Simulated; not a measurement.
# Y2Ru4Ge4, a composed functional: a self-consistent calculation at fixed positions

Program: an electronic-structure code (development build), plane waves with its own PAW datasets. The cell is a slab in vacuum. It was generated, and needn't be a real material.

## Input

Lengths are in Å, energies in eV and positions fractional. Keys for the starting density, mixing and convergence are left out.

```yaml
crystal:
  lattice:
    - [4.261555, 0.0, 0.0]
    - [2.128646, -5.487244, 0.0]
    - [0.0, 0.0, 23.99658239]
  atoms:
    - { symbol: "Y", position: [0.840921, 0.261401, 0.47837017] }
    - { symbol: "Y", position: [0.637103, 0.584137, 0.64578289] }
    - { symbol: Ru, position: [0.726015, 0.555112, 0.35421711] }
    - { symbol: Ru, position: [0.512323, 0.850933, 0.52177449] }
    - { symbol: Ru, position: [0.119264, 0.681063, 0.43855977] }
    - { symbol: Ru, position: [0.934586, 0.018059, 0.59730283] }
    - { symbol: Ge, position: [0.309244, 0.346188, 0.37573673] }
    - { symbol: Ge, position: [0.12205, 0.638882, 0.53924298] }
    - { symbol: Ge, position: [0.520455, 0.919738, 0.42156914] }
    - { symbol: Ge, position: [0.32243, 0.229678, 0.58412568] }
kpoints:
  mp_grid: { grid: [5, 4, 1], shift: [0.0, 0.0, 0.0] }
magnetization:
  spin_polarized: false
scf:
  occupations: { method: fermi_dirac, width: 0.1012 }
  lower_state_search: "off"
hamiltonian:
  pseudopotentials: { kind: paw }
  xc: { exchange: pbe, correlation: lda }
efield:
  axis: 3
  dipole_correction: true
basis:
  ecutwfc: 420
```

## Result

- Free energy: -48818.9475 eV per cell, -4881.8948 eV per atom (its zero depends on the PAW datasets)
- Energy extrapolated to zero smearing: -48818.7939 eV per cell
- Valence electrons: 142
- k-points at the start of the run: 11
- Spin: not polarised

Electrons near each atom are the smooth valence density's integral over a sphere (radii in Å: Y 1.40, Ru 1.40, Ge 1.40). The spheres may overlap, only waves up to 11 Å⁻¹ are summed, and the values aren't ionic charges.

| Atom | Electrons |
|---|---|
| Y 1 | 8.80 |
| Y 2 | 8.71 |
| Ru 3 | 15.01 |
| Ru 4 | 15.32 |
| Ru 5 | 15.30 |
| Ru 6 | 15.19 |
| Ge 7 | 13.23 |
| Ge 8 | 13.45 |
| Ge 9 | 13.28 |
| Ge 10 | 13.28 |

Long-wave Fourier components of the smooth valence density, as its integral over the cell times exp(-iG·r), in electrons:

| h k l | d, Å | Re | Im |
|---|---|---|---|
| 0 0 1 | 23.997 | -118 | -6.15 |
| 0 0 2 | 11.998 | 60.9 | 6.42 |
| 0 0 3 | 7.999 | -3.55 | 0.46 |
| 0 0 4 | 5.999 | -27.8 | -9.87 |
| 0 1 0 | 5.487 | -7.01 | 15.3 |
| 0 1 1 | 5.349 | 3.53 | -0.44 |
| 0 1 -1 | 5.349 | -2.18 | -29.1 |
| 0 1 2 | 4.990 | 5.67 | -5.72 |
| 0 1 -2 | 4.990 | 18.2 | 33.7 |
| 0 0 5 | 4.799 | 28.7 | 15.0 |
| 0 1 3 | 4.525 | -8.38 | -0.75 |
| 0 1 -3 | 4.525 | -27.2 | -27.6 |
| 0 1 4 | 4.049 | -0.72 | 14.4 |
| 0 1 -4 | 4.049 | 19.3 | 15.1 |

This state isn't known to be the ground state.
